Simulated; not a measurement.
# Cs4Cd2As4, r2SCAN: a self-consistent calculation at fixed positions

Program: an electronic-structure code (development build), plane waves with its own PAW datasets. The cell is a known structure type with other elements put in, at an estimated volume. It was generated, and needn't be a real material.

## Input

Lengths are in Å, energies in eV and positions fractional. Keys for the starting density, mixing and convergence are left out.

```yaml
crystal:
  lattice:
    - [4.743123, 0.0, 0.0]
    - [2.371561, -8.988353, 0.0]
    - [0.0, 0.0, -8.317249]
  atoms:
    - { symbol: Cs, position: [0.29573, 0.40854, 0.3946] }
    - { symbol: Cs, position: [0.70427, 0.59146, 0.8946] }
    - { symbol: Cs, position: [0.46203, 0.07594, 0.72941] }
    - { symbol: Cs, position: [0.53797, 0.92406, 0.22941] }
    - { symbol: Cd, position: [0.09416, 0.81168, 0.58027] }
    - { symbol: Cd, position: [0.90584, 0.18832, 0.08027] }
    - { symbol: As, position: [0.06019, 0.87962, 0.92981] }
    - { symbol: As, position: [0.93981, 0.12038, 0.42981] }
    - { symbol: As, position: [0.329, 0.342, 0.99993] }
    - { symbol: As, position: [0.671, 0.658, 0.49993] }
kpoints:
  mp_grid: { grid: [4, 2, 2], shift: [0.0, 0.5, 0.0] }
magnetization:
  spin_polarized: false
scf:
  occupations: { method: gaussian, width: 0.157 }
  lower_state_search: "off"
hamiltonian:
  pseudopotentials: { kind: paw }
  xc: r2scan
basis:
  ecutwfc: 500
```

## Result

- Free energy: -58738.7860 eV per cell, -5873.8786 eV per atom (its zero depends on the PAW datasets)
- Energy extrapolated to zero smearing: -58738.6777 eV per cell
- Valence electrons: 136
- k-points at the start of the run: 8
- Spin: not polarised

Electrons near each atom are the smooth valence density's integral over a sphere (radii in Å: Cs 1.40, Cd 1.40, As 1.40). The spheres may overlap, only waves up to 11 Å⁻¹ are summed, and the values aren't ionic charges.

| Atom | Electrons |
|---|---|
| Cs 1 | 6.71 |
| Cs 2 | 6.71 |
| Cs 3 | 6.72 |
| Cs 4 | 6.72 |
| Cd 5 | 18.64 |
| Cd 6 | 18.64 |
| As 7 | 13.86 |
| As 8 | 13.86 |
| As 9 | 13.91 |
| As 10 | 13.91 |

Long-wave Fourier components of the smooth valence density, as its integral over the cell times exp(-iG·r), in electrons:

| h k l | d, Å | Re | Im |
|---|---|---|---|
| 0 1 0 | 8.988 | 20.3 | 0.00 |
| 0 1 1 | 6.105 | -22.4 | -28.5 |
| 0 1 -1 | 6.105 | 22.4 | -28.5 |
| 1 0 0 | 4.586 | 25.3 | 0.00 |
| 1 1 0 | 4.586 | 25.3 | 0.00 |
| 0 2 0 | 4.494 | -21.6 | 0.00 |
| 0 0 2 | 4.159 | 49.5 | -1.43 |
| 1 0 1 | 4.016 | 8.86 | -6.09 |
| 1 0 -1 | 4.016 | -8.86 | -6.09 |
| 1 1 1 | 4.016 | -8.86 | 6.08 |
| 1 1 -1 | 4.016 | 8.86 | 6.08 |
| 0 2 1 | 3.954 | -7.98 | 18.0 |
| 0 2 -1 | 3.954 | 7.98 | 18.0 |
| 0 1 2 | 3.774 | -5.09 | -5.99 |

This state isn't known to be the ground state.
